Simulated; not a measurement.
# Ga4, r2SCAN: a self-consistent calculation at fixed positions

Program: an electronic-structure code (development build), plane waves with its own PAW datasets. The cell is strained, with displaced atoms. It was generated, and needn't be a real material.

## Input

Lengths are in Å, energies in eV and positions fractional. Keys for the starting density, mixing and convergence are left out.

```yaml
crystal:
  lattice:
    - [5.20311, 0.027704, 0.066327]
    - [1.280613, -4.105336, -0.013901]
    - [0.070543, -0.024621, -3.135954]
  atoms:
    - { symbol: Ga, position: [0.042956, 0.74478, 0.766433] }
    - { symbol: Ga, position: [0.555434, 0.786961, 0.75525] }
    - { symbol: Ga, position: [0.452801, 0.244931, 0.292149] }
    - { symbol: Ga, position: [0.903435, 0.203436, 0.271189] }
kpoints:
  mp_grid: { grid: [4, 5, 6], shift: [0.5, 0.0, 0.5] }
magnetization:
  spin_polarized: false
scf:
  occupations: { method: fermi_dirac, width: 0.0174 }
  lower_state_search: "off"
hamiltonian:
  pseudopotentials: { kind: paw }
  xc: r2scan
basis:
  ecutwfc: 500
```

## Result

- Free energy: -15159.7599 eV per cell, -3789.9400 eV per atom (its zero depends on the PAW datasets)
- Energy extrapolated to zero smearing: -15159.7591 eV per cell
- Valence electrons: 52
- k-points at the start of the run: 60
- Spin: not polarised

Electrons near each atom are the smooth valence density's integral over a sphere (radii in Å: Ga 1.40). The spheres may overlap, only waves up to 11 Å⁻¹ are summed, and the values aren't ionic charges.

| Atom | Electrons |
|---|---|
| Ga 1 | 12.19 |
| Ga 2 | 12.20 |
| Ga 3 | 12.25 |
| Ga 4 | 12.22 |

Long-wave Fourier components of the smooth valence density, as its integral over the cell times exp(-iG·r), in electrons:

| h k l | d, Å | Re | Im |
|---|---|---|---|
| 1 0 0 | 4.976 | -1.23 | 3.92 |
| 0 1 0 | 4.112 | 5.49 | 0.16 |
| 1 1 0 | 3.754 | 1.49 | 4.68 |
| 0 0 1 | 3.136 | -2.42 | 0.35 |
| 1 -1 0 | 2.794 | -2.02 | 0.17 |
| 1 0 1 | 2.659 | 3.56 | 0.97 |
| 1 0 -1 | 2.647 | 0.02 | -1.23 |
| 0 1 1 | 2.512 | -32.0 | 3.30 |
| 2 0 0 | 2.488 | 22.7 | 2.74 |
| 0 1 -1 | 2.476 | 31.0 | 5.20 |
| 2 1 0 | 2.473 | 23.2 | 4.83 |
| 1 1 1 | 2.428 | 1.23 | -7.00 |
| 1 1 -1 | 2.386 | -1.43 | 5.45 |
| 1 2 0 | 2.133 | 2.00 | -8.00 |

This state isn't known to be the ground state.
